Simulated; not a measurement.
# AuLi2Sb, a composed functional: a self-consistent calculation at fixed positions

Program: an electronic-structure code (development build), plane waves with its own PAW datasets. The cell is strained, with displaced atoms. It was generated, and needn't be a real material.

## Input

Lengths are in Å, energies in eV and positions fractional. Keys for the starting density, mixing and convergence are left out.

```yaml
crystal:
  lattice:
    - [0.030352, 3.260633, 3.216176]
    - [3.262712, 0.050289, 3.196239]
    - [3.336626, 3.31461, -0.023625]
  atoms:
    - { symbol: Au, position: [0.786284, 0.709555, 0.737878] }
    - { symbol: Li, position: [0.501793, 0.481655, 0.512637] }
    - { symbol: Sb, position: [0.068813, 0.919218, 0.980724] }
    - { symbol: Li, position: [0.16356, 0.311677, 0.220421] }
kpoints:
  mp_grid: { grid: [3, 3, 3], shift: [0, 0, 0] }
magnetization:
  spin_polarized: false
scf:
  occupations: { method: fermi_dirac, width: 0.0145 }
hamiltonian:
  pseudopotentials: { kind: paw }
  xc:
    exchange: pbe
    correlation: pbe
    exx: { coeff: 0.49, omega: 0.243 }
basis:
  ecutwfc: 420
```

## Result

The hybrid ran on the mesh above. Its free energy and density were then corrected to a 5×5×5 mesh, by adding the change that a PBE run showed between the two meshes.

- Free energy: -20059.5138 eV per cell, -5014.8785 eV per atom (its zero depends on the PAW datasets)
- Valence electrons: 40
- k-points at the start of the run: 14
- Spin: not polarised

Electrons near each atom are the smooth valence density's integral over a sphere (radii in Å: Au 1.40, Li 1.40, Sb 1.40). The spheres may overlap, only waves up to 11 Å⁻¹ are summed, and the values aren't ionic charges.

| Atom | Electrons |
|---|---|
| Au 1 | 17.96 |
| Li 2 | 2.69 |
| Sb 3 | 13.29 |
| Li 4 | 2.96 |

Long-wave Fourier components of the smooth valence density, as the integral over the cell of the density times exp(-iG·r), in electrons:

| h k l | d, Å | Re | Im |
|---|---|---|---|
| 0 0 1 | 3.816 | 7.80 | 13.4 |
| 1 1 1 | 3.779 | 9.01 | -9.91 |
| 1 0 0 | 3.734 | 11.7 | 7.34 |
| 0 1 0 | 3.703 | 2.75 | 16.3 |
| 0 1 1 | 3.283 | -4.20 | 2.00 |
| 1 0 1 | 3.261 | -2.89 | -2.51 |
| 1 1 0 | 3.218 | -3.06 | 0.31 |
| 1 1 2 | 2.351 | 18.5 | 4.45 |
| 1 0 -1 | 2.314 | 17.4 | -5.51 |
| 0 1 -1 | 2.292 | 17.6 | 3.54 |
| 2 1 1 | 2.290 | 17.8 | -1.39 |
| 1 2 1 | 2.283 | 16.3 | 7.48 |
| 1 -1 0 | 2.278 | 14.1 | -8.31 |
| 0 1 2 | 2.000 | 5.57 | -0.93 |

This state isn't known to be the ground state.
